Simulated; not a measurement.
# Zn2Al4O8, r2SCAN: a self-consistent calculation at fixed positions

Program: an electronic-structure code (development build), plane waves with its own PAW datasets. The cell matches entry 9006209 of the Crystallography Open Database, at 0.991 times its volume per atom.

## Input

Lengths are in Å, energies in eV and positions fractional. Keys for the starting density, mixing and convergence are left out.

```yaml
crystal:
  lattice:
    - [0.0, 4.03158746, 4.03158746]
    - [4.03158746, 0.0, 4.03158746]
    - [4.03158746, 4.03158746, 0.0]
  atoms:
    - { symbol: Zn, position: [0.125, 0.125, 0.125] }
    - { symbol: Zn, position: [0.875, 0.875, 0.875] }
    - { symbol: Al, position: [0.5, 0.5, 0.5] }
    - { symbol: Al, position: [0.0, 0.5, 0.5] }
    - { symbol: Al, position: [0.5, 0.5, 0.0] }
    - { symbol: Al, position: [0.5, 0.0, 0.5] }
    - { symbol: O, position: [0.264, 0.264, 0.264] }
    - { symbol: O, position: [0.292, 0.736, 0.736] }
    - { symbol: O, position: [0.264, 0.264, 0.708] }
    - { symbol: O, position: [0.736, 0.292, 0.736] }
    - { symbol: O, position: [0.708, 0.264, 0.264] }
    - { symbol: O, position: [0.736, 0.736, 0.736] }
    - { symbol: O, position: [0.264, 0.708, 0.264] }
    - { symbol: O, position: [0.736, 0.736, 0.292] }
kpoints:
  mp_grid: { grid: [4, 4, 4], shift: [0.0, 0.0, 0.0] }
magnetization:
  spin_polarized: false
scf:
  occupations: { method: fermi_dirac }
  lower_state_search: "off"
hamiltonian:
  pseudopotentials: { kind: paw }
  xc: r2scan
total_charge: 2
basis:
  ecutwfc: 500
```

## Result

- Free energy: -13395.2944 eV per cell, -956.8067 eV per atom (its zero depends on the PAW datasets)
- Energy extrapolated to zero smearing: -13395.1655 eV per cell
- Valence electrons: 82
- k-points at the start of the run: 8
- Spin: not polarised

Electrons near each atom are the smooth valence density's integral over a sphere (radii in Å: Zn 1.40, Al 1.40, O 0.95). The spheres may overlap, only waves up to 11 Å⁻¹ are summed, and the values aren't ionic charges.

| Atom | Electrons |
|---|---|
| Zn 1 | 11.70 |
| Zn 2 | 11.70 |
| Al 3 | 3.71 |
| Al 4 | 3.71 |
| Al 5 | 3.71 |
| Al 6 | 3.71 |
| O 7 | 5.81 |
| O 8 | 5.81 |
| O 9 | 5.81 |
| O 10 | 5.81 |
| O 11 | 5.81 |
| O 12 | 5.81 |
| O 13 | 5.81 |
| O 14 | 5.81 |

Long-wave Fourier components of the smooth valence density, as its integral over the cell times exp(-iG·r), in electrons:

| h k l | d, Å | Re | Im |
|---|---|---|---|
| 0 0 1 | 4.655 | 5.69 | 0.00 |
| 0 1 0 | 4.655 | 5.69 | 0.00 |
| 1 0 0 | 4.655 | 5.69 | 0.00 |
| 1 1 1 | 4.655 | -5.69 | 0.00 |
| 0 1 -1 | 2.851 | 17.3 | 0.00 |
| 1 0 -1 | 2.851 | 17.3 | 0.00 |
| 1 1 2 | 2.851 | -17.3 | 0.00 |
| 1 -1 0 | 2.851 | 17.3 | 0.00 |
| 1 2 1 | 2.851 | -17.3 | 0.00 |
| 2 1 1 | 2.851 | -17.3 | 0.00 |
| 0 1 2 | 2.431 | -9.28 | 0.00 |
| 0 2 1 | 2.431 | -9.28 | 0.00 |
| 1 0 2 | 2.431 | -9.28 | 0.00 |
| 1 1 -1 | 2.431 | 9.28 | 0.00 |

This state isn't known to be the ground state.
